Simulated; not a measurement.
# BrYO6Bi4F2, PBE: a self-consistent calculation at fixed positions

Program: an electronic-structure code (development build), plane waves with its own PAW datasets. The cell is a stack of two films. It was generated, and needn't be a real material.

## Input

Lengths are in Å, energies in eV and positions fractional. Keys for the starting density, mixing and convergence are left out.

```yaml
crystal:
  lattice:
    - [3.815717, 0.005595, 0.007851]
    - [0.005595, 3.846119, 0.004108]
    - [0.032781, 0.017152, 15.981025]
  atoms:
    - { symbol: Br, position: [0.356699, 0.655654, 0.250761] }
    - { symbol: "Y", position: [0.355785, 0.648761, 0.55209] }
    - { symbol: O, position: [0.852574, 0.669057, 0.460271] }
    - { symbol: O, position: [0.332198, 0.152068, 0.457416] }
    - { symbol: O, position: [0.853036, 0.646424, 0.04617] }
    - { symbol: O, position: [0.345221, 0.153385, 0.042922] }
    - { symbol: Bi, position: [0.840061, 0.164067, 0.383664] }
    - { symbol: Bi, position: [0.851441, 0.148796, 0.114477] }
    - { symbol: Bi, position: [0.08793, 0.906433, 0.879445] }
    - { symbol: Bi, position: [0.592159, 0.414909, 0.717888] }
    - { symbol: F, position: [0.076882, 0.899497, 0.667505] }
    - { symbol: F, position: [0.579803, 0.405758, 0.930281] }
    - { symbol: O, position: [0.084181, 0.414181, 0.799646] }
    - { symbol: O, position: [0.591962, 0.906795, 0.801087] }
kpoints:
  mp_grid: { grid: [5, 5, 2], shift: [0.0, 0.0, 0.5] }
magnetization:
  spin_polarized: false
scf:
  occupations: { method: fermi_dirac }
  lower_state_search: "off"
hamiltonian:
  pseudopotentials: { kind: paw }
  xc: pbe
basis:
  ecutwfc: 420
```

## Result

- Free energy: -61237.5232 eV per cell, -4374.1088 eV per atom (its zero depends on the PAW datasets)
- Energy extrapolated to zero smearing: -61237.4034 eV per cell
- Valence electrons: 128
- k-points at the start of the run: 25
- Spin: not polarised

Electrons near each atom are the smooth valence density's integral over a sphere (radii in Å: Br 1.40, Y 1.40, O 0.95, Bi 1.40, F 0.96). The spheres may overlap, only waves up to 11 Å⁻¹ are summed, and the values aren't ionic charges.

| Atom | Electrons |
|---|---|
| Br 1 | 6.05 |
| Y 2 | 8.84 |
| O 3 | 5.66 |
| O 4 | 5.66 |
| O 5 | 5.50 |
| O 6 | 5.49 |
| Bi 7 | 12.67 |
| Bi 8 | 12.79 |
| Bi 9 | 12.55 |
| Bi 10 | 12.72 |
| F 11 | 6.67 |
| F 12 | 6.62 |
| O 13 | 5.65 |
| O 14 | 5.65 |

Long-wave Fourier components of the smooth valence density, as its integral over the cell times exp(-iG·r), in electrons:

| h k l | d, Å | Re | Im |
|---|---|---|---|
| 0 0 1 | 15.981 | 4.30 | 15.5 |
| 0 0 2 | 7.990 | 4.62 | 8.16 |
| 0 0 3 | 5.327 | -6.33 | -24.0 |
| 0 0 4 | 3.995 | -7.45 | 2.56 |
| 0 1 0 | 3.846 | 4.12 | -6.39 |
| 1 0 0 | 3.816 | 5.23 | 7.55 |
| 0 1 1 | 3.741 | -5.38 | -11.7 |
| 0 1 -1 | 3.737 | 13.6 | 1.76 |
| 1 0 1 | 3.715 | 12.0 | -1.71 |
| 1 0 -1 | 3.708 | -4.19 | 10.1 |
| 0 1 2 | 3.468 | 4.70 | 4.44 |
| 0 1 -2 | 3.463 | 0.59 | -4.74 |
| 1 0 2 | 3.449 | 1.35 | 2.36 |
| 1 0 -2 | 3.438 | 3.14 | -5.22 |

This state isn't known to be the ground state.
